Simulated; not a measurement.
# K2, r2SCAN: a self-consistent calculation at fixed positions

Program: an electronic-structure code (development build), plane waves with its own PAW datasets. The cell is a known structure type with other elements put in, then strained and with its atoms displaced. It was generated, and needn't be a real material.

## Input

Lengths are in Å, energies in eV and positions fractional. Keys for the starting density, mixing and convergence are left out.

```yaml
crystal:
  lattice:
    - [1.882966, 3.298657, -0.00258]
    - [-1.904288, 3.310967, 0.016541]
    - [-0.02989, 0.0126, 6.005293]
  atoms:
    - { symbol: K, position: [0.309618, 0.197699, 0.279121] }
    - { symbol: K, position: [0.715662, 0.454, 0.730357] }
kpoints:
  mp_grid: { grid: [6, 6, 3], shift: [0.0, 0.5, 0.5] }
magnetization:
  spin_polarized: false
scf:
  occupations: { method: cold, width: 0.0269 }
  lower_state_search: "off"
hamiltonian:
  pseudopotentials: { kind: paw }
  xc: r2scan
basis:
  ecutwfc: 500
```

## Result

- Free energy: -3083.6200 eV per cell, -1541.8100 eV per atom (its zero depends on the PAW datasets)
- Energy extrapolated to zero smearing: -3083.6200 eV per cell
- Valence electrons: 18
- k-points at the start of the run: 54
- Spin: not polarised

Electrons near each atom are the smooth valence density's integral over a sphere (radii in Å: K 1.40). The spheres may overlap, only waves up to 11 Å⁻¹ are summed, and the values aren't ionic charges.

| Atom | Electrons |
|---|---|
| K 1 | 7.89 |
| K 2 | 7.89 |

Long-wave Fourier components of the smooth valence density, as its integral over the cell times exp(-iG·r), in electrons:

| h k l | d, Å | Re | Im |
|---|---|---|---|
| 0 0 1 | 6.005 | -2.24 | 0.07 |
| 1 1 0 | 3.305 | -2.75 | -4.43 |
| 0 1 0 | 3.295 | -3.39 | -6.57 |
| 1 0 0 | 3.277 | -3.06 | 0.24 |
| 0 0 2 | 3.002 | -9.49 | 0.57 |
| 0 1 1 | 2.902 | -2.87 | -5.17 |
| 1 1 1 | 2.900 | 5.03 | 7.58 |
| 1 1 -1 | 2.890 | -3.84 | -6.61 |
| 1 0 -1 | 2.884 | 9.55 | -0.47 |
| 0 1 -1 | 2.876 | 3.41 | 7.11 |
| 1 0 1 | 2.869 | -8.64 | 0.95 |
| 0 1 2 | 2.231 | 3.21 | 5.41 |
| 1 1 2 | 2.227 | 0.82 | 1.16 |
| 1 0 -2 | 2.221 | -0.10 | 0.00 |

This state isn't known to be the ground state.
